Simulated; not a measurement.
# ZrSbNi2, PBE with spin-orbit coupling: a self-consistent calculation at fixed positions

Program: an electronic-structure code (development build), plane waves with its own PAW datasets. The cell is a known structure type with other elements put in, at an estimated volume. It was generated, and needn't be a real material.

## Input

Lengths are in Å, energies in eV and positions fractional. Keys for the starting density, mixing and convergence are left out.

```yaml
crystal:
  lattice:
    - [0.0, 3.276166, 3.276166]
    - [3.276166, 0.0, 3.276166]
    - [3.276166, 3.276166, 0.0]
  atoms:
    - { symbol: Zr, position: [0.5, 0.5, 0.5] }
    - { symbol: Sb, position: [0.0, 0.0, 0.0] }
    - { symbol: Ni, position: [0.25, 0.25, 0.25] }
    - { symbol: Ni, position: [0.75, 0.75, 0.75] }
kpoints:
  mp_grid: { grid: [5, 5, 5], shift: [0.0, 0.0, 0.0] }
magnetization:
  noncollinear: true
  spin_orbit: true
scf:
  occupations: { method: methfessel_paxton, width: 0.2 }
hamiltonian:
  pseudopotentials: { kind: paw_fr }
  xc: pbe
basis:
  ecutwfc: 420
```

## Result

- Free energy: -22352.9858 eV per cell, -5588.2464 eV per atom (its zero depends on the PAW datasets)
- Energy extrapolated to zero smearing: -22352.9855 eV per cell
- Valence electrons: 63
- k-points at the start of the run: 10
- Spin: spinor wavefunctions, with every site's spin moment under 0.01 μB

Electrons near each atom are the smooth valence density's integral over a sphere (radii in Å: Zr 1.40, Sb 1.40, Ni 1.38). The spheres may overlap, only waves up to 11 Å⁻¹ are summed, and the values aren't ionic charges.

| Atom | Electrons |
|---|---|
| Zr 1 | 9.96 |
| Sb 2 | 13.15 |
| Ni 3 | 17.49 |
| Ni 4 | 17.49 |

Long-wave Fourier components of the smooth valence density, as the integral over the cell of the density times exp(-iG·r), in electrons:

| h k l | d, Å | Re | Im |
|---|---|---|---|
| 0 0 1 | 3.783 | 3.05 | 0.00 |
| 0 1 0 | 3.783 | 3.05 | 0.00 |
| 1 0 0 | 3.783 | 3.05 | 0.00 |
| 1 1 1 | 3.783 | 3.05 | 0.00 |
| 0 1 1 | 3.276 | -12.5 | 0.00 |
| 1 0 1 | 3.276 | -12.5 | 0.00 |
| 1 1 0 | 3.276 | -12.5 | 0.00 |
| 1 1 2 | 2.317 | 34.4 | 0.00 |
| 1 -1 0 | 2.317 | 34.4 | 0.00 |
| 0 1 -1 | 2.317 | 34.4 | 0.00 |
| 1 0 -1 | 2.317 | 34.4 | 0.00 |
| 1 2 1 | 2.317 | 34.4 | 0.00 |
| 2 1 1 | 2.317 | 34.4 | 0.00 |
| 0 1 2 | 1.976 | 2.69 | 0.00 |

This state isn't known to be the ground state.
